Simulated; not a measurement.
# Y2Be2Si2, r2SCAN: a self-consistent calculation at fixed positions

Program: an electronic-structure code (development build), plane waves with its own PAW datasets. The cell is a known structure type with other elements put in, then strained and with its atoms displaced. It was generated, and needn't be a real material.

## Input

Lengths are in Å, energies in eV and positions fractional. Keys for the starting density, mixing and convergence are left out.

```yaml
crystal:
  lattice:
    - [4.032675, 0.094515, -0.027001]
    - [-1.934485, 3.443512, 0.094111]
    - [-0.051622, 0.177957, 7.877022]
  atoms:
    - { symbol: "Y", position: [0.957776, 0.932047, 0.027517] }
    - { symbol: "Y", position: [0.004707, 0.964998, 0.489738] }
    - { symbol: Be, position: [0.312417, 0.66013, 0.289691] }
    - { symbol: Be, position: [0.690856, 0.306232, 0.740671] }
    - { symbol: Si, position: [0.336853, 0.647408, 0.763975] }
    - { symbol: Si, position: [0.628974, 0.257997, 0.280827] }
kpoints:
  mp_grid: { grid: [5, 5, 3], shift: [0.0, 0.5, 0.5] }
magnetization:
  spin_polarized: false
scf:
  occupations: { method: methfessel_paxton, width: 0.1212 }
  lower_state_search: "off"
hamiltonian:
  pseudopotentials: { kind: paw }
  xc: r2scan
basis:
  ecutwfc: 500
```

## Result

- Free energy: -9187.3308 eV per cell, -1531.2218 eV per atom (its zero depends on the PAW datasets)
- Energy extrapolated to zero smearing: -9187.3316 eV per cell
- Valence electrons: 34
- k-points at the start of the run: 38
- Spin: not polarised

Electrons near each atom are the smooth valence density's integral over a sphere (radii in Å: Y 1.40, Be 1.31, Si 1.40). The spheres may overlap, only waves up to 11 Å⁻¹ are summed, and the values aren't ionic charges.

| Atom | Electrons |
|---|---|
| Y 1 | 8.78 |
| Y 2 | 8.96 |
| Be 3 | 2.10 |
| Be 4 | 1.89 |
| Si 5 | 3.36 |
| Si 6 | 3.57 |

Long-wave Fourier components of the smooth valence density, as its integral over the cell times exp(-iG·r), in electrons:

| h k l | d, Å | Re | Im |
|---|---|---|---|
| 0 0 1 | 7.870 | -1.04 | -2.18 |
| 0 0 2 | 3.935 | 7.60 | 0.07 |
| 1 0 0 | 3.562 | 9.51 | 1.21 |
| 0 1 0 | 3.485 | 9.77 | 3.48 |
| 1 -1 0 | 3.419 | 8.97 | -2.01 |
| 1 0 1 | 3.258 | 0.94 | 0.41 |
| 0 1 1 | 3.243 | -1.11 | -0.60 |
| 1 0 -1 | 3.232 | -1.16 | 2.56 |
| 1 -1 -1 | 3.177 | 1.64 | 1.67 |
| 0 1 -1 | 3.134 | 0.17 | 3.07 |
| 1 -1 1 | 3.096 | -1.03 | -0.34 |
| 0 1 2 | 2.671 | 9.46 | 1.91 |
| 1 0 2 | 2.655 | 10.1 | -0.17 |
| 1 0 -2 | 2.627 | 8.82 | 2.22 |

This state isn't known to be the ground state.
